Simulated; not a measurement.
# Ba2Ti2O6, r2SCAN +U: a self-consistent calculation at fixed positions

Program: an electronic-structure code (development build), plane waves with its own PAW datasets. The cell matches entry 2100859 of the Crystallography Open Database, at 1.004 times its volume per atom.

## Input

Lengths are in Å, energies in eV and positions fractional. Keys for the starting density, mixing and convergence are left out.

```yaml
crystal:
  lattice:
    - [4.00493343, 4.00493343, 0.0]
    - [4.00493343, -4.00493343, 0.0]
    - [0.0, 0.0, 4.02315679]
  atoms:
    - { symbol: Ba, position: [0.0, 0.0, 0.0] }
    - { symbol: Ba, position: [0.5, 0.5, 0.0] }
    - { symbol: Ti, position: [0.0, 0.5, 0.49] }
    - { symbol: Ti, position: [0.5, 0.0, 0.49] }
    - { symbol: O, position: [0.0, 0.5, 0.019] }
    - { symbol: O, position: [0.5, 0.0, 0.019] }
    - { symbol: O, position: [0.25, 0.25, 0.517] }
    - { symbol: O, position: [0.75, 0.75, 0.517] }
    - { symbol: O, position: [0.25, 0.75, 0.517] }
    - { symbol: O, position: [0.75, 0.25, 0.517] }
kpoints:
  mp_grid: { grid: [3, 3, 5], shift: [0.5, 0.5, 0.5] }
magnetization:
  spin_polarized: true
scf:
  occupations: { method: fermi_dirac, width: 0.0377 }
hamiltonian:
  pseudopotentials: { kind: paw }
  xc: r2scan
  hubbard:
    projectors: all-electron-ortho-atomic
    sites: [{ species: Ti, l: d, u_eff: 4.97 }]
basis:
  ecutwfc: 500
```

## Result

- Free energy: -20359.2861 eV per cell, -2035.9286 eV per atom (its zero depends on the PAW datasets)
- Energy extrapolated to zero smearing: -20359.2861 eV per cell
- Valence electrons: 80
- k-points at the start of the run: 9
- Spin: collinear, with every site's spin moment under 0.01 μB

Electrons near each atom are the smooth valence density's integral over a sphere (radii in Å: Ba 1.40, Ti 1.40, O 0.95). The spheres may overlap, only waves up to 11 Å⁻¹ are summed, and the values aren't ionic charges.

| Atom | Electrons |
|---|---|
| Ba 1 | 7.45 |
| Ba 2 | 7.45 |
| Ti 3 | 11.53 |
| Ti 4 | 11.53 |
| O 5 | 5.77 |
| O 6 | 5.77 |
| O 7 | 5.77 |
| O 8 | 5.77 |
| O 9 | 5.77 |
| O 10 | 5.77 |

Long-wave Fourier components of the smooth valence density, as its integral over the cell times exp(-iG·r), in electrons:

| h k l | d, Å | Re | Im |
|---|---|---|---|
| 0 0 1 | 4.023 | -16.8 | -0.12 |
| 1 1 0 | 4.005 | -16.9 | 0.00 |
| 1 -1 0 | 4.005 | -16.9 | 0.00 |
| 1 1 1 | 2.838 | 10.8 | 1.94 |
| 1 1 -1 | 2.838 | 10.8 | -1.94 |
| 1 -1 1 | 2.838 | 10.8 | 1.94 |
| 1 -1 -1 | 2.838 | 10.8 | -1.94 |
| 0 2 0 | 2.832 | 10.7 | 0.00 |
| 2 0 0 | 2.832 | 10.7 | 0.00 |
| 0 2 1 | 2.316 | 14.4 | -3.19 |
| 0 2 -1 | 2.316 | 14.4 | 3.19 |
| 2 0 1 | 2.316 | 14.4 | -3.19 |
| 2 0 -1 | 2.316 | 14.4 | 3.19 |
| 0 0 2 | 2.012 | 29.4 | -2.95 |

This state isn't known to be the ground state.
